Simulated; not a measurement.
# Tl8Ca2, PBE: a self-consistent calculation at fixed positions

Program: an electronic-structure code (development build), plane waves with its own PAW datasets. The cell is a known structure type with other elements put in, then strained and with its atoms displaced. It was generated, and needn't be a real material.

## Input

Lengths are in Å, energies in eV and positions fractional. Keys for the starting density, mixing and convergence are left out.

```yaml
crystal:
  lattice:
    - [0.003956, 5.070984, -0.014259]
    - [6.037581, -2.530905, -0.02706]
    - [-1.555186, 2.559139, -9.109598]
  atoms:
    - { symbol: Tl, position: [0.466409, 0.24233, 0.425588] }
    - { symbol: Tl, position: [0.586157, 0.750042, 0.527237] }
    - { symbol: Tl, position: [0.126655, 0.279328, 0.959128] }
    - { symbol: Tl, position: [0.886865, 0.750776, 0.036156] }
    - { symbol: Tl, position: [0.120311, 0.963705, 0.700245] }
    - { symbol: Tl, position: [0.910573, 0.132484, 0.37744] }
    - { symbol: Tl, position: [0.681786, 0.234878, 0.106006] }
    - { symbol: Tl, position: [0.473376, 0.79962, 0.881631] }
    - { symbol: Ca, position: [0.16507, 0.638174, 0.298553] }
    - { symbol: Ca, position: [0.76118, 0.369236, 0.757582] }
kpoints:
  mp_grid: { grid: [4, 3, 2], shift: [0.5, 0.5, 0.5] }
magnetization:
  spin_polarized: false
scf:
  occupations: { method: gaussian, width: 0.0172 }
  lower_state_search: "off"
hamiltonian:
  pseudopotentials: { kind: paw }
  xc: pbe
basis:
  ecutwfc: 420
```

## Result

- Free energy: -95183.3851 eV per cell, -9518.3385 eV per atom (its zero depends on the PAW datasets)
- Energy extrapolated to zero smearing: -95183.3849 eV per cell
- Valence electrons: 124
- k-points at the start of the run: 12
- Spin: not polarised

Electrons near each atom are the smooth valence density's integral over a sphere (radii in Å: Tl 1.40, Ca 1.40). The spheres may overlap, only waves up to 11 Å⁻¹ are summed, and the values aren't ionic charges.

| Atom | Electrons |
|---|---|
| Tl 1 | 11.50 |
| Tl 2 | 11.35 |
| Tl 3 | 11.69 |
| Tl 4 | 11.35 |
| Tl 5 | 11.36 |
| Tl 6 | 11.50 |
| Tl 7 | 11.64 |
| Tl 8 | 11.36 |
| Ca 9 | 8.36 |
| Ca 10 | 8.38 |

Long-wave Fourier components of the smooth valence density, as its integral over the cell times exp(-iG·r), in electrons:

| h k l | d, Å | Re | Im |
|---|---|---|---|
| 0 0 1 | 9.111 | 4.43 | 1.17 |
| 0 1 0 | 5.959 | 9.94 | -5.56 |
| 0 1 -1 | 5.407 | 4.82 | -4.01 |
| 0 1 1 | 4.652 | -15.7 | 5.80 |
| 1 -1 1 | 4.593 | -3.27 | 7.62 |
| 1 0 0 | 4.589 | 2.21 | 9.06 |
| 0 0 2 | 4.556 | 14.2 | 14.1 |
| 1 0 1 | 4.461 | 15.3 | -0.46 |
| 1 -1 0 | 4.444 | -0.89 | 2.75 |
| 0 1 -2 | 3.942 | -5.85 | 1.67 |
| 1 -1 2 | 3.828 | -1.59 | 9.49 |
| 1 0 -1 | 3.812 | 5.79 | 5.29 |
| 1 0 2 | 3.601 | 1.40 | 3.71 |
| 1 -1 -1 | 3.581 | -7.77 | -6.86 |

This state isn't known to be the ground state.
